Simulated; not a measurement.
# Ir2Ba2O6, PBE: a self-consistent calculation at fixed positions

Program: an electronic-structure code (development build), plane waves with its own PAW datasets. The cell is strained, with displaced atoms. It was generated, and needn't be a real material.

## Input

Lengths are in Å, energies in eV and positions fractional. Keys for the starting density, mixing and convergence are left out.

```yaml
crystal:
  lattice:
    - [7.850908, 0.142948, -0.047375]
    - [0.071474, 3.943544, 0.026519]
    - [-0.023688, 0.026519, 4.083929]
  atoms:
    - { symbol: Ir, position: [0.008461, 0.014156, 0.008491] }
    - { symbol: Ir, position: [0.503089, 0.958798, 0.011126] }
    - { symbol: Ba, position: [0.239567, 0.480054, 0.525807] }
    - { symbol: Ba, position: [0.756416, 0.518416, 0.510455] }
    - { symbol: O, position: [0.2373, 0.984158, 0.002143] }
    - { symbol: O, position: [0.745829, 0.995713, 0.997417] }
    - { symbol: O, position: [0.001275, 0.516498, 0.969923] }
    - { symbol: O, position: [0.491916, 0.464858, 0.978161] }
    - { symbol: O, position: [0.003197, 0.97697, 0.535933] }
    - { symbol: O, position: [0.494758, 0.004981, 0.463623] }
kpoints:
  mp_grid: { grid: [3, 5, 5], shift: [0.5, 0.5, 0.5] }
magnetization:
  spin_polarized: false
scf:
  occupations: { method: fermi_dirac }
  lower_state_search: "off"
hamiltonian:
  pseudopotentials: { kind: paw }
  xc: pbe
basis:
  ecutwfc: 420
```

## Result

- Free energy: -39173.1366 eV per cell, -3917.3137 eV per atom (its zero depends on the PAW datasets)
- Energy extrapolated to zero smearing: -39173.0362 eV per cell
- Valence electrons: 90
- k-points at the start of the run: 38
- Spin: not polarised

Electrons near each atom are the smooth valence density's integral over a sphere (radii in Å: Ir 1.40, Ba 1.40, O 0.95). The spheres may overlap, only waves up to 11 Å⁻¹ are summed, and the values aren't ionic charges.

| Atom | Electrons |
|---|---|
| Ir 1 | 16.78 |
| Ir 2 | 16.59 |
| Ba 3 | 7.48 |
| Ba 4 | 7.46 |
| O 5 | 5.84 |
| O 6 | 5.75 |
| O 7 | 5.78 |
| O 8 | 5.74 |
| O 9 | 5.74 |
| O 10 | 5.75 |

Long-wave Fourier components of the smooth valence density, as its integral over the cell times exp(-iG·r), in electrons:

| h k l | d, Å | Re | Im |
|---|---|---|---|
| 1 0 0 | 7.847 | 1.18 | -1.14 |
| 0 0 1 | 4.083 | 24.2 | 1.41 |
| 0 1 0 | 3.941 | 23.6 | 2.59 |
| 2 0 0 | 3.923 | 23.9 | -2.49 |
| 1 0 -1 | 3.640 | -0.59 | -3.16 |
| 1 0 1 | 3.604 | 0.05 | 2.28 |
| 1 1 0 | 3.575 | -0.97 | -1.73 |
| 1 -1 0 | 3.472 | 0.83 | 1.06 |
| 0 1 1 | 2.855 | 16.2 | -2.11 |
| 2 0 -1 | 2.846 | 16.0 | -1.39 |
| 2 1 0 | 2.833 | 15.8 | -1.30 |
| 0 1 -1 | 2.817 | 15.7 | 4.34 |
| 2 0 1 | 2.812 | 15.7 | -2.28 |
| 2 -1 0 | 2.731 | 14.5 | -3.25 |

This state isn't known to be the ground state.
